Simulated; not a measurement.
# Th2Co2, r2SCAN: a self-consistent calculation at fixed positions

Program: an electronic-structure code (development build), plane waves with its own PAW datasets. The cell matches entry 2310287 of the Crystallography Open Database, at 1.012 times its volume per atom.

## Input

Lengths are in Å, energies in eV and positions fractional. Keys for the starting density, mixing and convergence are left out.

```yaml
crystal:
  lattice:
    - [1.87755586, 5.46198068, 0.0]
    - [1.87755586, -5.46198068, 0.0]
    - [0.0, 0.0, -4.17680875]
  atoms:
    - { symbol: Th, position: [0.136, 0.864, 0.75] }
    - { symbol: Th, position: [0.864, 0.136, 0.25] }
    - { symbol: Co, position: [0.416, 0.584, 0.75] }
    - { symbol: Co, position: [0.584, 0.416, 0.25] }
kpoints:
  mp_grid: { grid: [5, 5, 4], shift: [0.0, 0.0, 0.0] }
magnetization:
  spin_polarized: false
scf:
  occupations: { method: fermi_dirac }
  lower_state_search: "off"
hamiltonian:
  pseudopotentials: { kind: paw }
  xc: r2scan
basis:
  ecutwfc: 500
```

## Result

- Free energy: -36752.7556 eV per cell, -9188.1889 eV per atom (its zero depends on the PAW datasets)
- Energy extrapolated to zero smearing: -36752.7005 eV per cell
- Valence electrons: 58
- k-points at the start of the run: 27
- Spin: not polarised

Electrons near each atom are the smooth valence density's integral over a sphere (radii in Å: Th 1.40, Co 1.39). The spheres may overlap, only waves up to 11 Å⁻¹ are summed, and the values aren't ionic charges.

| Atom | Electrons |
|---|---|
| Th 1 | 8.61 |
| Th 2 | 8.61 |
| Co 3 | 16.78 |
| Co 4 | 16.78 |

Long-wave Fourier components of the smooth valence density, as its integral over the cell times exp(-iG·r), in electrons:

| h k l | d, Å | Re | Im |
|---|---|---|---|
| 1 -1 0 | 5.462 | 13.0 | 0.00 |
| 0 1 0 | 3.551 | -16.9 | 0.00 |
| 1 0 0 | 3.551 | -16.9 | 0.00 |
| 1 -1 1 | 3.318 | -14.1 | 0.00 |
| 1 -1 -1 | 3.318 | 14.1 | 0.00 |
| 2 -2 0 | 2.731 | -18.5 | 0.00 |
| 0 1 1 | 2.705 | -16.6 | 0.00 |
| 0 1 -1 | 2.705 | 16.6 | 0.00 |
| 1 0 1 | 2.705 | 16.6 | 0.00 |
| 1 0 -1 | 2.705 | -16.6 | 0.00 |
| 1 -2 0 | 2.614 | -4.22 | 0.00 |
| 2 -1 0 | 2.614 | -4.22 | 0.00 |
| 2 -2 1 | 2.286 | -19.2 | 0.00 |
| 2 -2 -1 | 2.286 | 19.2 | 0.00 |

This state isn't known to be the ground state.
